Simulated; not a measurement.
# Ni2SnV, r2SCAN: a self-consistent calculation at fixed positions

Program: an electronic-structure code (development build), plane waves with its own PAW datasets. The cell is strained, with displaced atoms. It was generated, and needn't be a real material.

## Input

Lengths are in Å, energies in eV and positions fractional. Keys for the starting density, mixing and convergence are left out.

```yaml
crystal:
  lattice:
    - [0.046258, 3.095704, 3.074538]
    - [3.109647, 0.018579, 3.102217]
    - [3.102026, 3.115761, 0.0262]
  atoms:
    - { symbol: Ni, position: [0.212389, 0.201777, 0.261621] }
    - { symbol: Ni, position: [0.817936, 0.730841, 0.764945] }
    - { symbol: Sn, position: [0.072898, 0.930873, 0.994641] }
    - { symbol: V, position: [0.509129, 0.490716, 0.527333] }
kpoints:
  mp_grid: { grid: [5, 5, 5], shift: [0.0, 0.0, 0.0] }
magnetization:
  spin_polarized: false
scf:
  occupations: { method: gaussian, width: 0.046 }
  lower_state_search: "off"
hamiltonian:
  pseudopotentials: { kind: paw }
  xc: r2scan
basis:
  ecutwfc: 500
```

## Result

- Free energy: -20646.1500 eV per cell, -5161.5375 eV per atom (its zero depends on the PAW datasets)
- Energy extrapolated to zero smearing: -20646.1481 eV per cell
- Valence electrons: 63
- k-points at the start of the run: 63
- Spin: not polarised

Electrons near each atom are the smooth valence density's integral over a sphere (radii in Å: Ni 1.38, Sn 1.40, V 1.40). The spheres may overlap, only waves up to 11 Å⁻¹ are summed, and the values aren't ionic charges.

| Atom | Electrons |
|---|---|
| Ni 1 | 17.86 |
| Ni 2 | 17.84 |
| Sn 3 | 12.53 |
| V 4 | 12.08 |

Long-wave Fourier components of the smooth valence density, as the integral over the cell of the density times exp(-iG·r), in electrons:

| h k l | d, Å | Re | Im |
|---|---|---|---|
| 1 1 1 | 3.597 | -12.2 | 1.28 |
| 0 1 0 | 3.568 | 1.82 | 3.97 |
| 0 0 1 | 3.556 | 0.48 | 1.89 |
| 1 0 0 | 3.526 | 8.60 | -4.49 |
| 1 0 1 | 3.096 | -9.82 | -0.74 |
| 0 1 1 | 3.082 | -11.5 | -0.75 |
| 1 1 0 | 3.075 | -8.27 | -3.14 |
| 1 1 2 | 2.198 | 32.1 | -2.89 |
| 1 2 1 | 2.196 | 30.5 | 6.54 |
| 0 1 -1 | 2.183 | 32.9 | 10.2 |
| 2 1 1 | 2.181 | 27.4 | -4.93 |
| 1 -1 0 | 2.171 | 30.5 | -11.8 |
| 1 0 -1 | 2.158 | 32.3 | -2.25 |
| 1 2 2 | 1.874 | 9.10 | 5.29 |

This state isn't known to be the ground state. Spin polarisation was switched off, and a magnetic state may lie much lower.
